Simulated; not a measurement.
# PbPt3, a composed functional: a self-consistent calculation at fixed positions

Program: an electronic-structure code (development build), plane waves with its own PAW datasets. The cell matches entry 1538799 of the Crystallography Open Database, at 1.037 times its volume per atom.

## Input

Lengths are in Å, energies in eV and positions fractional. Keys for the starting density, mixing and convergence are left out.

```yaml
crystal:
  lattice:
    - [4.094455, 0.0, 0.0]
    - [0.0, 4.094455, 0.0]
    - [0.0, 0.0, 4.094455]
  atoms:
    - { symbol: Pb, position: [0.0, 0.0, 0.0] }
    - { symbol: Pt, position: [0.0, 0.5, 0.5] }
    - { symbol: Pt, position: [0.5, 0.0, 0.5] }
    - { symbol: Pt, position: [0.5, 0.5, 0.0] }
kpoints:
  mp_grid: { grid: [5, 5, 5], shift: [0.5, 0.5, 0.5] }
magnetization:
  spin_polarized: false
scf:
  occupations: { method: fermi_dirac }
  lower_state_search: "off"
hamiltonian:
  pseudopotentials: { kind: paw }
  xc: { exchange: r2scan, correlation: pbe }
basis:
  ecutwfc: 500
```

## Result

- Free energy: -49524.5637 eV per cell, -12381.1409 eV per atom (its zero depends on the PAW datasets)
- Energy extrapolated to zero smearing: -49524.5452 eV per cell
- Valence electrons: 68
- k-points at the start of the run: 10
- Spin: not polarised

Electrons near each atom are the smooth valence density's integral over a sphere (radii in Å: Pb 1.40, Pt 1.40). The spheres may overlap, only waves up to 11 Å⁻¹ are summed, and the values aren't ionic charges.

| Atom | Electrons |
|---|---|
| Pb 1 | 12.13 |
| Pt 2 | 17.02 |
| Pt 3 | 17.02 |
| Pt 4 | 17.02 |

Long-wave Fourier components of the smooth valence density, as its integral over the cell times exp(-iG·r), in electrons:

| h k l | d, Å | Re | Im |
|---|---|---|---|
| 0 0 1 | 4.095 | -3.97 | 0.00 |
| 0 1 0 | 4.095 | -3.97 | 0.00 |
| 1 0 0 | 4.095 | -3.97 | 0.00 |
| 0 1 1 | 2.895 | -3.35 | 0.00 |
| 0 1 -1 | 2.895 | -3.35 | 0.00 |
| 1 0 1 | 2.895 | -3.35 | 0.00 |
| 1 0 -1 | 2.895 | -3.35 | 0.00 |
| 1 1 0 | 2.895 | -3.35 | 0.00 |
| 1 -1 0 | 2.895 | -3.35 | 0.00 |
| 1 1 1 | 2.364 | 30.5 | 0.00 |
| 1 1 -1 | 2.364 | 30.5 | 0.00 |
| 1 -1 1 | 2.364 | 30.5 | 0.00 |
| 1 -1 -1 | 2.364 | 30.5 | 0.00 |
| 0 0 2 | 2.047 | 24.5 | 0.00 |

This state isn't known to be the ground state.
